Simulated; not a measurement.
# Ti2Sn2Ba3, r2SCAN with spin-orbit coupling: a self-consistent calculation at fixed positions

Program: an electronic-structure code (development build), plane waves with its own PAW datasets. The cell is a known structure type with other elements put in, at an estimated volume. It was generated, and needn't be a real material.

## Input

Lengths are in Å, energies in eV and positions fractional. Keys for the starting density, mixing and convergence are left out.

```yaml
crystal:
  lattice:
    - [0.0, 0.0, 5.200563]
    - [4.568142, 0.0, 0.0]
    - [2.284071, 10.25893, -2.600281]
  atoms:
    - { symbol: Ti, position: [0.4378, 0.0622, 0.8756], spin: 1, spin_axis: [0.13553, -0.21601, -0.96694] }
    - { symbol: Ti, position: [0.5622, 0.9378, 0.1244], spin: 1, spin_axis: [0.13553, -0.21601, -0.96694] }
    - { symbol: Sn, position: [0.3629, 0.6371, 0.7258] }
    - { symbol: Sn, position: [0.6371, 0.3629, 0.2742] }
    - { symbol: Ba, position: [0.0, 0.5, 0.0] }
    - { symbol: Ba, position: [0.1829, 0.8171, 0.3658] }
    - { symbol: Ba, position: [0.8171, 0.1829, 0.6342] }
kpoints:
  mp_grid: { grid: [4, 4, 2], shift: [0.0, 0.5, 0.5] }
magnetization:
  noncollinear: true
  spin_orbit: true
scf:
  occupations: { method: fermi_dirac }
hamiltonian:
  pseudopotentials: { kind: paw_fr }
  xc: r2scan
basis:
  ecutwfc: 500
```

## Result

- Free energy: -34918.6664 eV per cell, -4988.3809 eV per atom (its zero depends on the PAW datasets)
- Energy extrapolated to zero smearing: -34918.5959 eV per cell
- Valence electrons: 82
- k-points at the start of the run: 16
- Spin: spinor wavefunctions
- Total spin moment of the cell: about (0.7, -1.1, -4.7) μB

Electrons near each atom are the smooth valence density's integral over a sphere (radii in Å: Ti 1.40, Sn 1.40, Ba 1.40). The spheres may overlap, only waves up to 11 Å⁻¹ are summed, and the values aren't ionic charges. The spin moments are the program's own, under a smooth weight round each atom that overlaps its neighbours', so an atom can show some of a neighbour's spin and they needn't add up to the total.

| Atom | Electrons | Spin moment (x, y, z), μB |
|---|---|---|
| Ti 1 | 10.80 | 0.21, -0.33, -1.47 |
| Ti 2 | 10.80 | 0.21, -0.33, -1.47 |
| Sn 3 | 12.45 | 0.00, 0.01, 0.03 |
| Sn 4 | 12.45 | 0.00, 0.01, 0.03 |
| Ba 5 | 7.37 | 0.01, -0.02, -0.08 |
| Ba 6 | 7.37 | 0.00, 0.00, -0.01 |
| Ba 7 | 7.37 | 0.00, 0.00, -0.01 |

Long-wave Fourier components of the smooth valence density, as its integral over the cell times exp(-iG·r), in electrons:

| h k l | d, Å | Re | Im |
|---|---|---|---|
| 0 0 1 | 10.259 | 9.28 | 0.00 |
| 0 0 2 | 5.130 | -16.8 | 0.00 |
| 1 0 0 | 5.041 | -21.2 | 0.00 |
| 1 0 -1 | 5.041 | -21.2 | 0.00 |
| 0 1 0 | 4.459 | 2.06 | 0.00 |
| 0 1 1 | 4.459 | 2.06 | 0.00 |
| 1 0 1 | 4.140 | 5.95 | 0.00 |
| 1 0 -2 | 4.140 | 5.95 | 0.00 |
| 0 1 2 | 3.799 | 9.29 | 0.00 |
| 0 1 -1 | 3.799 | 9.29 | 0.00 |
| 1 1 0 | 3.432 | 6.60 | 0.00 |
| 1 -1 -1 | 3.432 | 6.60 | 0.00 |
| 0 0 3 | 3.420 | 8.30 | 0.00 |
| 1 1 1 | 3.255 | -22.8 | 0.00 |

This state isn't known to be the ground state.
